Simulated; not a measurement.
# Ba2Y2Ag2Se6, PBE: a self-consistent calculation at fixed positions

Program: an electronic-structure code (development build), plane waves with its own PAW datasets. The cell is a known structure type with other elements put in, at an estimated volume. It was generated, and needn't be a real material.

## Input

Lengths are in Å, energies in eV and positions fractional. Keys for the starting density, mixing and convergence are left out.

```yaml
crystal:
  lattice:
    - [4.348055, 0.0, 0.0]
    - [2.174028, -7.213579, 0.0]
    - [0.0, 0.0, -11.008768]
  atoms:
    - { symbol: Ba, position: [0.75483, 0.49034, 0.75] }
    - { symbol: Ba, position: [0.24517, 0.50966, 0.25] }
    - { symbol: "Y", position: [0.0, 0.0, 0.0] }
    - { symbol: "Y", position: [0.0, 0.0, 0.5] }
    - { symbol: Ag, position: [0.46833, 0.06334, 0.75] }
    - { symbol: Ag, position: [0.53167, 0.93666, 0.25] }
    - { symbol: Se, position: [0.36053, 0.27894, 0.94967] }
    - { symbol: Se, position: [0.63947, 0.72106, 0.44967] }
    - { symbol: Se, position: [0.63947, 0.72106, 0.05033] }
    - { symbol: Se, position: [0.36053, 0.27894, 0.55033] }
    - { symbol: Se, position: [0.07954, 0.84092, 0.75] }
    - { symbol: Se, position: [0.92046, 0.15908, 0.25] }
kpoints:
  mp_grid: { grid: [4, 3, 2], shift: [0.5, 0.5, 0.5] }
magnetization:
  spin_polarized: false
scf:
  occupations: { method: fermi_dirac, width: 0.0132 }
  lower_state_search: "off"
hamiltonian:
  pseudopotentials: { kind: paw }
  xc: pbe
basis:
  ecutwfc: 420
```

## Result

- Free energy: -67610.6588 eV per cell, -5634.2216 eV per atom (its zero depends on the PAW datasets)
- Energy extrapolated to zero smearing: -67610.6588 eV per cell
- Valence electrons: 176
- k-points at the start of the run: 6
- Spin: not polarised

Electrons near each atom are the smooth valence density's integral over a sphere (radii in Å: Ba 1.40, Y 1.40, Ag 1.40, Se 1.40). The spheres may overlap, only waves up to 11 Å⁻¹ are summed, and the values aren't ionic charges.

| Atom | Electrons |
|---|---|
| Ba 1 | 7.31 |
| Ba 2 | 7.31 |
| Y 3 | 8.67 |
| Y 4 | 8.67 |
| Ag 5 | 18.07 |
| Ag 6 | 18.07 |
| Se 7 | 15.01 |
| Se 8 | 15.01 |
| Se 9 | 15.01 |
| Se 10 | 15.01 |
| Se 11 | 15.08 |
| Se 12 | 15.08 |

Long-wave Fourier components of the smooth valence density, as its integral over the cell times exp(-iG·r), in electrons:

| h k l | d, Å | Re | Im |
|---|---|---|---|
| 0 1 0 | 7.214 | 40.4 | 0.00 |
| 0 1 1 | 6.034 | 7.43 | 0.00 |
| 0 1 -1 | 6.034 | -7.43 | 0.00 |
| 0 0 2 | 5.504 | -12.8 | 0.00 |
| 0 1 2 | 4.376 | -24.7 | 0.00 |
| 0 1 -2 | 4.376 | -24.7 | 0.00 |
| 1 0 0 | 4.163 | -26.0 | 0.00 |
| 1 1 0 | 4.163 | -26.0 | 0.00 |
| 1 0 1 | 3.894 | 20.0 | 0.00 |
| 1 0 -1 | 3.894 | -20.0 | 0.00 |
| 1 1 1 | 3.894 | -20.0 | 0.00 |
| 1 1 -1 | 3.894 | 20.0 | 0.00 |
| 0 2 0 | 3.607 | -14.4 | 0.00 |
| 0 2 1 | 3.428 | -8.18 | 0.00 |

This state isn't known to be the ground state.
